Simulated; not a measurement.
# TmTl, BLYP: a self-consistent calculation at fixed positions

Program: an electronic-structure code (development build), plane waves with its own PAW datasets. The cell matches entry 1527556 of the Crystallography Open Database, at 1.021 times its volume per atom.

## Input

Lengths are in Å, energies in eV and positions fractional. Keys for the starting density, mixing and convergence are left out.

```yaml
crystal:
  lattice:
    - [3.736431, 0.0, 0.0]
    - [0.0, 3.736431, 0.0]
    - [0.0, 0.0, 3.736431]
  atoms:
    - { symbol: Tm, position: [0.5, 0.5, 0.5] }
    - { symbol: Tl, position: [0.0, 0.0, 0.0] }
kpoints:
  mp_grid: { grid: [5, 5, 5], shift: [0.0, 0.0, 0.0] }
magnetization:
  spin_polarized: false
scf:
  occupations: { method: fermi_dirac }
  lower_state_search: "off"
hamiltonian:
  pseudopotentials: { kind: paw }
  xc: blyp
basis:
  ecutwfc: 420
```

## Result

- Free energy: -24407.0109 eV per cell, -12203.5054 eV per atom (its zero depends on the PAW datasets)
- Energy extrapolated to zero smearing: -24406.8336 eV per cell
- Valence electrons: 36
- k-points at the start of the run: 10
- Spin: not polarised

Electrons near each atom are the smooth valence density's integral over a sphere (radii in Å: Tm 1.40, Tl 1.40). The spheres may overlap, only waves up to 11 Å⁻¹ are summed, and the values aren't ionic charges.

| Atom | Electrons |
|---|---|
| Tm 1 | 20.94 |
| Tl 2 | 11.50 |

Long-wave Fourier components of the smooth valence density, as its integral over the cell times exp(-iG·r), in electrons:

| h k l | d, Å | Re | Im |
|---|---|---|---|
| 0 0 1 | 3.736 | -9.10 | 0.00 |
| 0 1 0 | 3.736 | -9.10 | 0.00 |
| 1 0 0 | 3.736 | -9.10 | 0.00 |
| 0 1 1 | 2.642 | 20.5 | 0.00 |
| 0 1 -1 | 2.642 | 20.5 | 0.00 |
| 1 0 1 | 2.642 | 20.5 | 0.00 |
| 1 0 -1 | 2.642 | 20.5 | 0.00 |
| 1 1 0 | 2.642 | 20.5 | 0.00 |
| 1 -1 0 | 2.642 | 20.5 | 0.00 |
| 1 1 1 | 2.157 | -8.33 | 0.00 |
| 1 1 -1 | 2.157 | -8.33 | 0.00 |
| 1 -1 1 | 2.157 | -8.33 | 0.00 |
| 1 -1 -1 | 2.157 | -8.33 | 0.00 |
| 0 0 2 | 1.868 | 14.1 | 0.00 |

This state isn't known to be the ground state.
